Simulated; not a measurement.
# Ti2Ge4, a composed functional: a self-consistent calculation at fixed positions

Program: an electronic-structure code (development build), plane waves with its own PAW datasets. The cell is a known structure type with other elements put in, then strained and with its atoms displaced. It was generated, and needn't be a real material.

## Input

Lengths are in Å, energies in eV and positions fractional. Keys for the starting density, mixing and convergence are left out.

```yaml
crystal:
  lattice:
    - [-4.178966, 2.404309, -0.039102]
    - [0.036351, 2.397212, 4.281685]
    - [4.193482, 2.429358, 0.017125]
  atoms:
    - { symbol: Ti, position: [0.031648, 0.963939, 0.052142] }
    - { symbol: Ti, position: [0.748546, 0.533838, 0.239578] }
    - { symbol: Ge, position: [0.691202, 0.976491, 0.350862] }
    - { symbol: Ge, position: [0.326459, 0.997717, 0.670033] }
    - { symbol: Ge, position: [0.05224, 0.475727, 0.891051] }
    - { symbol: Ge, position: [0.414152, 0.498325, 0.593894] }
kpoints:
  mp_grid: { grid: [5, 4, 5], shift: [0.5, 0.5, 0.5] }
magnetization:
  spin_polarized: false
scf:
  occupations: { method: gaussian, width: 0.022 }
  lower_state_search: "off"
hamiltonian:
  pseudopotentials: { kind: paw }
  xc: { exchange: slater, correlation: lyp }
basis:
  ecutwfc: 420
```

## Result

- Free energy: -21579.2688 eV per cell, -3596.5448 eV per atom (its zero depends on the PAW datasets)
- Energy extrapolated to zero smearing: -21579.2685 eV per cell
- Valence electrons: 80
- k-points at the start of the run: 50
- Spin: not polarised

Electrons near each atom are the smooth valence density's integral over a sphere (radii in Å: Ti 1.40, Ge 1.40). The spheres may overlap, only waves up to 11 Å⁻¹ are summed, and the values aren't ionic charges.

| Atom | Electrons |
|---|---|
| Ti 1 | 11.27 |
| Ti 2 | 11.34 |
| Ge 3 | 13.35 |
| Ge 4 | 13.39 |
| Ge 5 | 13.34 |
| Ge 6 | 13.41 |

Long-wave Fourier components of the smooth valence density, as its integral over the cell times exp(-iG·r), in electrons:

| h k l | d, Å | Re | Im |
|---|---|---|---|
| 0 1 0 | 4.292 | -0.02 | 4.07 |
| 1 0 -1 | 4.186 | -1.59 | 2.21 |
| 1 0 0 | 3.776 | 0.39 | -1.69 |
| 0 0 1 | 3.772 | -3.53 | 2.24 |
| 0 1 1 | 3.769 | 1.26 | -6.51 |
| 1 1 0 | 3.733 | -4.84 | -0.87 |
| 1 -1 -1 | 3.017 | -5.12 | 1.48 |
| 1 1 -1 | 2.977 | -5.89 | -1.74 |
| 1 1 1 | 2.417 | 0.81 | -5.40 |
| 1 -1 0 | 2.377 | 0.65 | 0.73 |
| 0 1 -1 | 2.366 | -6.73 | 4.94 |
| 0 2 1 | 2.363 | -5.69 | 6.06 |
| 1 2 0 | 2.344 | 0.49 | 1.21 |
| 1 -1 -2 | 2.336 | 22.6 | 23.0 |

This state isn't known to be the ground state.
